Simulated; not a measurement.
# NaCl6YCs2, a composed functional: a self-consistent calculation at fixed positions

Program: an electronic-structure code (development build), plane waves with its own PAW datasets. The cell is a known structure type with other elements put in, then strained and with its atoms displaced. It was generated, and needn't be a real material.

## Input

Lengths are in Å, energies in eV and positions fractional. Keys for the starting density, mixing and convergence are left out.

```yaml
crystal:
  lattice:
    - [0.111198, 5.496744, 5.390061]
    - [5.606315, 0.10627, 5.394989]
    - [5.721003, 5.616359, -0.008417]
  atoms:
    - { symbol: Na, position: [0.508245, 0.499164, 0.493791] }
    - { symbol: Cl, position: [0.759349, 0.24499, 0.247182] }
    - { symbol: Cl, position: [0.240641, 0.758431, 0.248929] }
    - { symbol: Cl, position: [0.241696, 0.75361, 0.759172] }
    - { symbol: Cl, position: [0.752296, 0.239631, 0.758636] }
    - { symbol: Cl, position: [0.240176, 0.242949, 0.757173] }
    - { symbol: Cl, position: [0.763242, 0.754826, 0.235196] }
    - { symbol: "Y", position: [0.994404, 0.009223, 0.989373] }
    - { symbol: Cs, position: [0.244035, 0.253001, 0.253019] }
    - { symbol: Cs, position: [0.744037, 0.752369, 0.755126] }
kpoints:
  mp_grid: { grid: [3, 3, 3], shift: [0.0, 0.0, 0.0] }
magnetization:
  spin_polarized: false
scf:
  occupations: { method: gaussian, width: 0.0122 }
  lower_state_search: "off"
hamiltonian:
  pseudopotentials: { kind: paw }
  xc: { exchange: b88, correlation: lyp }
total_charge: 1
basis:
  ecutwfc: 420
```

## Result

- Free energy: -23260.7959 eV per cell, -2326.0796 eV per atom (its zero depends on the PAW datasets)
- Energy extrapolated to zero smearing: -23260.7947 eV per cell
- Valence electrons: 79
- k-points at the start of the run: 14
- Spin: not polarised

Electrons near each atom are the smooth valence density's integral over a sphere (radii in Å: Na 1.40, Cl 1.28, Y 1.40, Cs 1.40). The spheres may overlap, only waves up to 11 Å⁻¹ are summed, and the values aren't ionic charges.

| Atom | Electrons |
|---|---|
| Na 1 | 8.21 |
| Cl 2 | 6.13 |
| Cl 3 | 6.12 |
| Cl 4 | 6.14 |
| Cl 5 | 6.18 |
| Cl 6 | 6.18 |
| Cl 7 | 6.17 |
| Y 8 | 8.73 |
| Cs 9 | 6.64 |
| Cs 10 | 6.64 |

Long-wave Fourier components of the smooth valence density, as its integral over the cell times exp(-iG·r), in electrons:

| h k l | d, Å | Re | Im |
|---|---|---|---|
| 0 0 1 | 6.442 | 2.42 | 0.28 |
| 1 1 1 | 6.428 | 1.29 | 0.46 |
| 0 1 0 | 6.270 | 2.06 | -0.54 |
| 1 0 0 | 6.263 | 2.61 | 0.72 |
| 0 1 1 | 5.605 | 15.3 | 1.30 |
| 1 0 1 | 5.500 | 15.2 | 0.50 |
| 1 1 0 | 5.397 | 15.2 | -0.42 |
| 1 1 2 | 4.008 | 13.7 | 1.70 |
| 1 0 -1 | 3.889 | 13.5 | 0.29 |
| 1 2 1 | 3.886 | 13.5 | -0.32 |
| 0 1 -1 | 3.857 | 13.4 | -0.90 |
| 1 -1 0 | 3.848 | 13.4 | 0.45 |
| 2 1 1 | 3.847 | 13.4 | -0.15 |
| 0 1 2 | 3.401 | -1.12 | -0.03 |

This state isn't known to be the ground state.
